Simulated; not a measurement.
# La6Cu6Ga18, PBE: a self-consistent calculation at fixed positions

Program: an electronic-structure code (development build), plane waves with its own PAW datasets. The cell is a slab in vacuum. It was generated, and needn't be a real material.

## Input

Lengths are in Å, energies in eV and positions fractional. Keys for the starting density, mixing and convergence are left out.

```yaml
crystal:
  lattice:
    - [4.162821, 0.0, 0.0]
    - [-2.123858, 8.091236, 0.0]
    - [0.0, 0.0, 31.4900309]
  atoms:
    - { symbol: La, position: [0.751307, 0.543143, 0.29182802] }
    - { symbol: La, position: [0.560623, 0.117186, 0.37617989] }
    - { symbol: La, position: [0.341135, 0.72395, 0.4593647] }
    - { symbol: La, position: [0.149433, 0.314323, 0.5407874] }
    - { symbol: La, position: [0.964032, 0.92398, 0.62580702] }
    - { symbol: La, position: [0.746777, 0.516641, 0.70912983] }
    - { symbol: Cu, position: [0.405661, 0.818689, 0.27522266] }
    - { symbol: Cu, position: [0.222442, 0.431234, 0.36360921] }
    - { symbol: Cu, position: [0.9951, 0.010068, 0.44460678] }
    - { symbol: Cu, position: [0.793905, 0.620644, 0.52860994] }
    - { symbol: Cu, position: [0.60216, 0.201856, 0.61071226] }
    - { symbol: Cu, position: [0.412708, 0.811244, 0.69252893] }
    - { symbol: Ga, position: [0.986122, 0.929997, 0.31397863] }
    - { symbol: Ga, position: [0.754055, 0.530465, 0.3932868] }
    - { symbol: Ga, position: [0.572288, 0.125563, 0.47977695] }
    - { symbol: Ga, position: [0.341797, 0.715223, 0.56722346] }
    - { symbol: Ga, position: [0.138521, 0.289203, 0.6468336] }
    - { symbol: Ga, position: [0.939606, 0.903502, 0.7300733] }
    - { symbol: Ga, position: [0.554239, 0.124872, 0.2699267] }
    - { symbol: Ga, position: [0.361902, 0.735395, 0.3523703] }
    - { symbol: Ga, position: [0.163323, 0.325436, 0.43805396] }
    - { symbol: Ga, position: [0.952941, 0.921898, 0.52190577] }
    - { symbol: Ga, position: [0.756357, 0.526753, 0.60495851] }
    - { symbol: Ga, position: [0.534081, 0.104472, 0.68871758] }
    - { symbol: Ga, position: [0.108719, 0.223899, 0.30590558] }
    - { symbol: Ga, position: [0.905532, 0.827651, 0.38704338] }
    - { symbol: Ga, position: [0.70173, 0.422545, 0.47043147] }
    - { symbol: Ga, position: [0.509352, 0.022205, 0.55490206] }
    - { symbol: Ga, position: [0.31324, 0.618626, 0.63521259] }
    - { symbol: Ga, position: [0.103209, 0.21162, 0.72029528] }
kpoints:
  mp_grid: { grid: [5, 3, 1], shift: [0.5, 0.0, 0.0] }
magnetization:
  spin_polarized: false
scf:
  occupations: { method: cold, width: 0.161 }
  lower_state_search: "off"
hamiltonian:
  pseudopotentials: { kind: paw }
  xc: pbe
efield:
  axis: 3
  dipole_correction: true
basis:
  ecutwfc: 420
```

## Result

- Free energy: -145354.0494 eV per cell, -4845.1350 eV per atom (its zero depends on the PAW datasets)
- Energy extrapolated to zero smearing: -145354.0500 eV per cell
- Valence electrons: 414
- k-points at the start of the run: 8
- Spin: not polarised

Electrons near each atom are the smooth valence density's integral over a sphere (radii in Å: La 1.40, Cu 1.40, Ga 1.40). The spheres may overlap, only waves up to 11 Å⁻¹ are summed, and the values aren't ionic charges.

| Atom | Electrons |
|---|---|
| La 1 | 8.21 |
| La 2 | 8.29 |
| La 3 | 8.27 |
| La 4 | 8.28 |
| La 5 | 8.34 |
| La 6 | 8.19 |
| Cu 7 | 18.54 |
| Cu 8 | 18.84 |
| Cu 9 | 18.84 |
| Cu 10 | 18.84 |
| Cu 11 | 18.87 |
| Cu 12 | 18.74 |
| Ga 13 | 12.30 |
| Ga 14 | 12.35 |
| Ga 15 | 12.36 |
| Ga 16 | 12.38 |
| Ga 17 | 12.27 |
| Ga 18 | 12.03 |
| Ga 19 | 12.05 |
| Ga 20 | 12.35 |
| Ga 21 | 12.36 |
| Ga 22 | 12.38 |
| Ga 23 | 12.33 |
| Ga 24 | 12.31 |
| Ga 25 | 12.32 |
| Ga 26 | 12.57 |
| Ga 27 | 12.50 |
| Ga 28 | 12.55 |
| Ga 29 | 12.54 |
| Ga 30 | 12.28 |

Long-wave Fourier components of the smooth valence density, as its integral over the cell times exp(-iG·r), in electrons:

| h k l | d, Å | Re | Im |
|---|---|---|---|
| 0 0 1 | 31.490 | -264 | -1.81 |
| 0 0 2 | 15.745 | -0.18 | -1.38 |
| 0 0 3 | 10.497 | 90.0 | 3.67 |
| 0 1 0 | 8.091 | 25.8 | 8.49 |
| 0 0 4 | 7.872 | -2.67 | 0.23 |
| 0 1 1 | 7.837 | 4.18 | 1.11 |
| 0 1 -1 | 7.837 | -10.1 | -5.41 |
| 0 1 2 | 7.197 | -27.1 | -11.0 |
| 0 1 -2 | 7.197 | -20.3 | -1.65 |
| 0 1 3 | 6.408 | -7.78 | 3.08 |
| 0 1 -3 | 6.408 | 10.2 | 1.87 |
| 0 0 5 | 6.298 | -51.7 | -3.27 |
| 0 1 4 | 5.642 | 63.4 | 16.9 |
| 0 1 -4 | 5.642 | 21.3 | 0.26 |

This state isn't known to be the ground state.
